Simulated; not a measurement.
# Ni2H2, a composed functional +U: a self-consistent calculation at fixed positions

Program: an electronic-structure code (development build), plane waves with its own PAW datasets. The cell is a known structure type with other elements put in, then strained and with its atoms displaced. It was generated, and needn't be a real material.

## Input

Lengths are in Å, energies in eV and positions fractional. Keys for the starting density, mixing and convergence are left out.

```yaml
crystal:
  lattice:
    - [1.525725, 2.393414, -0.045546]
    - [-1.445647, 2.347181, 0.02876]
    - [-0.103492, -0.013498, 4.005044]
  atoms:
    - { symbol: Ni, position: [0.991917, 0.99368, 0.010388] }
    - { symbol: Ni, position: [0.975134, 0.032534, 0.501559] }
    - { symbol: H, position: [0.327921, 0.326585, 0.260097] }
    - { symbol: H, position: [0.636294, 0.658049, 0.733466] }
kpoints:
  mp_grid: { grid: [7, 7, 5], shift: [0.5, 0.0, 0.0] }
magnetization:
  spin_polarized: false
scf:
  occupations: { method: fermi_dirac }
  lower_state_search: "off"
hamiltonian:
  pseudopotentials: { kind: paw }
  xc: { exchange: r2scan, correlation: pbe }
  hubbard: { projectors: atomic, sites: [{ species: Ni, l: d, u_eff: 5.61 }] }
basis:
  ecutwfc: 500
```

## Result

- Free energy: -11714.6915 eV per cell, -2928.6729 eV per atom (its zero depends on the PAW datasets)
- Energy extrapolated to zero smearing: -11714.6608 eV per cell
- Valence electrons: 38
- k-points at the start of the run: 123
- Spin: not polarised

Electrons near each atom are the smooth valence density's integral over a sphere (radii in Å: Ni 1.38, H 0.66). The spheres may overlap, only waves up to 11 Å⁻¹ are summed, and the values aren't ionic charges.

| Atom | Electrons |
|---|---|
| Ni 1 | 18.33 |
| Ni 2 | 18.40 |
| H 3 | 0.65 |
| H 4 | 0.63 |

Eigenvalues of the Hubbard occupation matrices (for one spin):

- Ni 1 3d: 0.89 0.89 0.92 0.97 0.97
- Ni 2 3d: 0.89 0.89 0.92 0.97 0.97

Long-wave Fourier components of the smooth valence density, as its integral over the cell times exp(-iG·r), in electrons:

| h k l | d, Å | Re | Im |
|---|---|---|---|
| 0 0 1 | 4.001 | -0.15 | -0.85 |
| 1 0 0 | 2.552 | 24.4 | 2.53 |
| 0 1 0 | 2.479 | 24.0 | -2.06 |
| 1 1 0 | 2.369 | 23.6 | 0.43 |
| 1 0 -1 | 2.199 | 0.87 | -0.49 |
| 0 1 1 | 2.146 | -0.46 | 2.04 |
| 1 0 1 | 2.108 | -0.54 | -1.87 |
| 0 1 -1 | 2.071 | 0.91 | 3.28 |
| 1 1 -1 | 2.044 | -0.81 | 1.99 |
| 1 1 1 | 2.034 | 0.77 | 1.04 |
| 0 0 2 | 2.001 | 20.3 | -1.63 |
| 1 0 -2 | 1.611 | 17.2 | 3.08 |
| 0 1 2 | 1.588 | 17.0 | -2.61 |
| 1 0 2 | 1.540 | 16.6 | 0.51 |

This state isn't known to be the ground state.
